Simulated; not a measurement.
# O6HfNa2H6, a composed functional: a self-consistent calculation at fixed positions

Program: an electronic-structure code (development build), plane waves with its own PAW datasets. The cell is a slab in vacuum. It was generated, and needn't be a real material.

## Input

Lengths are in Å, energies in eV and positions fractional. Keys for the starting density, mixing and convergence are left out.

```yaml
crystal:
  lattice:
    - [5.840767, 0.0, 0.0]
    - [0.079529, -5.832015, 0.0]
    - [0.0, 0.0, 20.52460872]
  atoms:
    - { symbol: O, position: [0.172952, 0.023299, 0.58404817] }
    - { symbol: O, position: [0.245593, 0.393426, 0.44580685] }
    - { symbol: O, position: [0.736468, 0.158004, 0.53214021] }
    - { symbol: O, position: [0.592433, 0.694632, 0.52520489] }
    - { symbol: O, position: [0.01819, 0.848808, 0.46284015] }
    - { symbol: O, position: [0.019349, 0.549334, 0.58586299] }
    - { symbol: Hf, position: [0.888641, 0.864412, 0.56100072] }
    - { symbol: Na, position: [0.393945, 0.045551, 0.48393035] }
    - { symbol: Na, position: [0.880032, 0.216563, 0.42092685] }
    - { symbol: H, position: [0.673841, 0.66406, 0.41413701] }
    - { symbol: H, position: [0.230913, 0.534338, 0.47013306] }
    - { symbol: H, position: [0.749226, 0.309321, 0.55547679] }
    - { symbol: H, position: [0.600588, 0.583631, 0.49323613] }
    - { symbol: H, position: [0.037381, 0.708055, 0.44182207] }
    - { symbol: H, position: [0.027706, 0.426638, 0.55566016] }
kpoints:
  mp_grid: { grid: [3, 3, 1], shift: [0.5, 0.0, 0.0] }
magnetization:
  spin_polarized: false
scf:
  occupations: { method: fermi_dirac, width: 0.0869 }
  lower_state_search: "off"
hamiltonian:
  pseudopotentials: { kind: paw }
  xc: { exchange: { slater: 0.74, b88: 0.26 }, correlation: lyp }
efield:
  axis: 3
  dipole_correction: true
basis:
  ecutwfc: 420
```

## Result

- Free energy: -21817.7797 eV per cell, -1454.5186 eV per atom (its zero depends on the PAW datasets)
- Energy extrapolated to zero smearing: -21817.6730 eV per cell
- Valence electrons: 86
- k-points at the start of the run: 5
- Spin: not polarised

Electrons near each atom are the smooth valence density's integral over a sphere (radii in Å: O 0.95, Hf 1.40, Na 1.40, H 0.66). The spheres may overlap, only waves up to 11 Å⁻¹ are summed, and the values aren't ionic charges.

| Atom | Electrons |
|---|---|
| O 1 | 5.47 |
| O 2 | 5.68 |
| O 3 | 5.83 |
| O 4 | 5.80 |
| O 5 | 5.81 |
| O 6 | 5.80 |
| Hf 7 | 24.39 |
| Na 8 | 8.36 |
| Na 9 | 8.23 |
| H 10 | 0.44 |
| H 11 | 1.06 |
| H 12 | 0.93 |
| H 13 | 1.17 |
| H 14 | 1.14 |
| H 15 | 1.09 |

Long-wave Fourier components of the smooth valence density, as its integral over the cell times exp(-iG·r), in electrons:

| h k l | d, Å | Re | Im |
|---|---|---|---|
| 0 0 1 | 20.525 | -79.6 | 8.99 |
| 0 0 2 | 10.262 | 62.0 | -15.8 |
| 0 0 3 | 6.841 | -38.0 | 18.8 |
| 1 0 0 | 5.840 | 26.2 | 12.3 |
| 0 1 0 | 5.832 | 21.2 | 10.5 |
| 1 0 1 | 5.617 | -26.8 | -4.95 |
| 1 0 -1 | 5.617 | -18.8 | -18.0 |
| 0 1 1 | 5.610 | -29.6 | -4.80 |
| 0 1 -1 | 5.610 | -10.6 | -15.2 |
| 0 0 4 | 5.131 | 13.0 | -17.8 |
| 1 0 2 | 5.076 | 21.8 | -2.16 |
| 1 0 -2 | 5.076 | 5.32 | 20.4 |
| 0 1 2 | 5.070 | 33.9 | -0.80 |
| 0 1 -2 | 5.070 | 0.05 | 17.9 |

This state isn't known to be the ground state.
